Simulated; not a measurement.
# Gd6Ti4, r2SCAN: a self-consistent calculation at fixed positions

Program: an electronic-structure code (development build), plane waves with its own PAW datasets. The cell is a known structure type with other elements put in, at an estimated volume. It was generated, and needn't be a real material.

## Input

Lengths are in Å, energies in eV and positions fractional. Keys for the starting density, mixing and convergence are left out.

```yaml
crystal:
  lattice:
    - [0.0, 3.81763754, 0.0]
    - [6.88598533, -1.90881827, 0.0]
    - [2.7963192, 0.0, -9.47663129]
  atoms:
    - { symbol: Gd, position: [0.36797, 0.73594, 0.99821], spin: 7.0 }
    - { symbol: Gd, position: [0.63203, 0.26406, 0.00179], spin: -7.0 }
    - { symbol: Gd, position: [0.35598, 0.71196, 0.37046], spin: 7.0 }
    - { symbol: Gd, position: [0.64402, 0.28804, 0.62954], spin: -7.0 }
    - { symbol: Gd, position: [0.9029, 0.8058, 0.6728], spin: 7.0 }
    - { symbol: Gd, position: [0.0971, 0.1942, 0.3272], spin: -7.0 }
    - { symbol: Ti, position: [0.0358, 0.0716, 0.8568], spin: 1.0 }
    - { symbol: Ti, position: [0.9642, 0.9284, 0.1432], spin: -1.0 }
    - { symbol: Ti, position: [0.2423, 0.4846, 0.7732], spin: 1.0 }
    - { symbol: Ti, position: [0.7577, 0.5154, 0.2268], spin: -1.0 }
kpoints:
  mp_grid: { grid: [5, 3, 2], shift: [0.0, 0.5, 0.0] }
magnetization:
  spin_polarized: true
scf:
  occupations: { method: fermi_dirac }
hamiltonian:
  pseudopotentials: { kind: paw }
  xc: r2scan
basis:
  ecutwfc: 500
```

## Result

- Free energy: -66090.1664 eV per cell, -6609.0166 eV per atom (its zero depends on the PAW datasets)
- Energy extrapolated to zero smearing: -66089.9507 eV per cell
- Valence electrons: 156
- k-points at the start of the run: 16
- Spin: collinear
- Total spin moment of the cell: about 0.0 μB

Electrons near each atom are the smooth valence density's integral over a sphere (radii in Å: Gd 1.40, Ti 1.40). The spheres may overlap, only waves up to 11 Å⁻¹ are summed, and the values aren't ionic charges. The spin moments are the program's own, from other spheres that don't overlap.

| Atom | Electrons | Spin moment, μB |
|---|---|---|
| Gd 1 | 15.92 | 7.30 |
| Gd 2 | 15.92 | -7.30 |
| Gd 3 | 15.81 | 7.27 |
| Gd 4 | 15.81 | -7.27 |
| Gd 5 | 15.83 | 7.38 |
| Gd 6 | 15.83 | -7.38 |
| Ti 7 | 11.05 | -0.13 |
| Ti 8 | 11.05 | 0.13 |
| Ti 9 | 10.99 | 0.51 |
| Ti 10 | 10.99 | -0.51 |

Long-wave Fourier components of the smooth valence density, as its integral over the cell times exp(-iG·r), in electrons:

| h k l | d, Å | Re | Im |
|---|---|---|---|
| 0 0 1 | 9.477 | 12.3 | 0.00 |
| 0 1 0 | 6.604 | -1.46 | 0.00 |
| 0 1 1 | 6.322 | 11.2 | 0.00 |
| 0 1 -1 | 4.817 | 0.95 | 0.00 |
| 0 0 2 | 4.738 | -12.2 | 0.00 |
| 0 1 2 | 4.500 | 9.41 | 0.00 |
| 1 -1 0 | 3.667 | 5.64 | 0.00 |
| 1 0 0 | 3.667 | 5.64 | 0.00 |
| 1 0 1 | 3.514 | -11.0 | 0.00 |
| 1 -1 -1 | 3.514 | -11.0 | 0.00 |
| 0 2 1 | 3.435 | -6.10 | 0.00 |
| 0 1 -2 | 3.419 | 3.57 | 0.00 |
| 1 -1 1 | 3.333 | 1.26 | 0.00 |
| 1 0 -1 | 3.333 | 1.26 | 0.00 |

A later search on this cell and these settings reached a state 2.8 meV per atom lower, so the state above isn't the ground state.
